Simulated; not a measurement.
# O6Cu2Si2, RPBE: a self-consistent calculation at fixed positions

Program: an electronic-structure code (development build), plane waves with its own PAW datasets. The cell is a known structure type with other elements put in, at an estimated volume. It was generated, and needn't be a real material.

## Input

Lengths are in Å, energies in eV and positions fractional. Keys for the starting density, mixing and convergence are left out.

```yaml
crystal:
  lattice:
    - [4.69049735, 0.0, 0.0]
    - [0.0, 7.84024189, 0.0]
    - [0.0, 0.0, 2.89407811]
  atoms:
    - { symbol: O, position: [0.2672, 0.0753, 0.5] }
    - { symbol: O, position: [0.7328, 0.9247, 0.5] }
    - { symbol: O, position: [0.2672, 0.4247, 0.5] }
    - { symbol: O, position: [0.7328, 0.5753, 0.5] }
    - { symbol: Cu, position: [0.5, 0.0, 0.0] }
    - { symbol: Cu, position: [0.5, 0.5, 0.0] }
    - { symbol: Si, position: [0.0515, 0.25, 0.5] }
    - { symbol: Si, position: [0.9485, 0.75, 0.5] }
    - { symbol: O, position: [0.8425, 0.25, 0.0] }
    - { symbol: O, position: [0.1575, 0.75, 0.0] }
kpoints:
  mp_grid: { grid: [4, 3, 6], shift: [0.5, 0.0, 0.0] }
magnetization:
  spin_polarized: false
scf:
  occupations: { method: fermi_dirac, width: 0.0476 }
  lower_state_search: "off"
hamiltonian:
  pseudopotentials: { kind: paw }
  xc: rpbe
basis:
  ecutwfc: 420
```

## Result

- Free energy: -17955.2854 eV per cell, -1795.5285 eV per atom (its zero depends on the PAW datasets)
- Energy extrapolated to zero smearing: -17955.2616 eV per cell
- Valence electrons: 82
- k-points at the start of the run: 16
- Spin: not polarised

Electrons near each atom are the smooth valence density's integral over a sphere (radii in Å: O 0.95, Cu 1.40, Si 1.40). The spheres may overlap, only waves up to 11 Å⁻¹ are summed, and the values aren't ionic charges.

| Atom | Electrons |
|---|---|
| O 1 | 5.81 |
| O 2 | 5.81 |
| O 3 | 5.81 |
| O 4 | 5.81 |
| Cu 5 | 19.26 |
| Cu 6 | 19.26 |
| Si 7 | 5.76 |
| Si 8 | 5.76 |
| O 9 | 5.82 |
| O 10 | 5.82 |

Long-wave Fourier components of the smooth valence density, as its integral over the cell times exp(-iG·r), in electrons:

| h k l | d, Å | Re | Im |
|---|---|---|---|
| 1 0 0 | 4.691 | -25.8 | 0.00 |
| 1 1 0 | 4.025 | -1.88 | 0.00 |
| 1 -1 0 | 4.025 | 1.88 | 0.00 |
| 0 2 0 | 3.920 | 30.4 | 0.00 |
| 1 2 0 | 3.008 | -36.6 | 0.00 |
| 1 -2 0 | 3.008 | -36.6 | 0.00 |
| 0 0 1 | 2.894 | 18.1 | 0.00 |
| 1 0 1 | 2.463 | -21.1 | 0.00 |
| 1 0 -1 | 2.463 | -21.1 | 0.00 |
| 1 1 1 | 2.350 | 13.3 | 0.00 |
| 1 1 -1 | 2.350 | 13.3 | 0.00 |
| 1 -1 1 | 2.350 | -13.3 | 0.00 |
| 1 -1 -1 | 2.350 | -13.3 | 0.00 |
| 2 0 0 | 2.345 | 8.85 | 0.00 |

This state isn't known to be the ground state.
